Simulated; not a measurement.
# NAsOSiBr3, r2SCAN0: a self-consistent calculation at fixed positions

Program: an electronic-structure code (development build), plane waves with its own PAW datasets. The system is an isolated atom, molecule or cluster in a periodic box.

## Input

Lengths are in Å, energies in eV and positions fractional. Keys for the starting density, mixing and convergence are left out.

```yaml
crystal:
  lattice:
    - [12.093657, 0.0, 0.0]
    - [0.0, 11.957104, 0.0]
    - [0.0, 0.0, 13.907525]
  atoms:
    - { symbol: "N", position: [0.589587346, 0.640026638, 0.49500185], spin: 0.0 }
    - { symbol: As, position: [0.644974183, 0.636276507, 0.390363638], spin: 0.0 }
    - { symbol: O, position: [0.627707737, 0.513197308, 0.309872367], spin: 1.0 }
    - { symbol: Si, position: [0.506276899, 0.517131342, 0.539648307], spin: 0.0 }
    - { symbol: Br, position: [0.355025817, 0.49691251, 0.4360048], spin: 0.0 }
    - { symbol: Br, position: [0.612466697, 0.359973362, 0.538858312], spin: 0.0 }
    - { symbol: Br, position: [0.445640042, 0.556436827, 0.690127633], spin: 0.0 }
kpoints:
  mp_grid: { grid: [1, 1, 1], shift: [0, 0, 0] }
magnetization:
  spin_polarized: true
scf:
  occupations: { method: fermi_dirac }
hamiltonian:
  pseudopotentials: { kind: paw }
  xc: r2scan0
basis:
  ecutwfc: 500
```

## Result

- Free energy: -14830.8880 eV per cell, -2118.6983 eV per atom (its zero depends on the PAW datasets)
- Valence electrons: 51
- k-points at the start of the run: 1
- Spin: collinear
- Total spin moment of the cell: about 1.0 μB

Electrons near each atom are the smooth valence density's integral over a sphere (radii in Å: N 1.02, As 1.40, O 0.95, Si 1.40, Br 1.40). The spheres may overlap, only waves up to 11 Å⁻¹ are summed, and the values aren't ionic charges. The spin moments are the program's own, from other spheres that don't overlap.

| Atom | Electrons | Spin moment, μB |
|---|---|---|
| N 1 | 5.13 | 0.01 |
| As 2 | 14.92 | 0.01 |
| O 3 | 5.39 | 0.77 |
| Si 4 | 3.62 | 0.00 |
| Br 5 | 6.07 | 0.00 |
| Br 6 | 6.10 | 0.00 |
| Br 7 | 6.11 | 0.00 |

Long-wave Fourier components of the smooth valence density, as its integral over the cell times exp(-iG·r), in electrons:

| h k l | d, Å | Re | Im |
|---|---|---|---|
| 0 0 1 | 13.908 | -37.1 | -8.75 |
| 1 0 0 | 12.094 | -36.1 | 15.2 |
| 0 1 0 | 11.957 | -39.1 | 12.6 |
| 1 0 1 | 9.126 | 36.0 | -7.99 |
| 1 0 -1 | 9.126 | 16.0 | -14.7 |
| 0 1 1 | 9.067 | 33.7 | -1.88 |
| 0 1 -1 | 9.067 | 21.3 | -15.0 |
| 1 1 0 | 8.503 | 21.0 | -17.4 |
| 1 -1 0 | 8.503 | 34.8 | -0.28 |
| 1 1 1 | 7.254 | -24.9 | 16.2 |
| 1 1 -1 | 7.254 | -3.11 | 7.13 |
| 1 -1 1 | 7.254 | -28.9 | -8.92 |
| 1 -1 -1 | 7.254 | -20.2 | 9.57 |
| 0 0 2 | 6.954 | 10.7 | 13.3 |

This state isn't known to be the ground state.
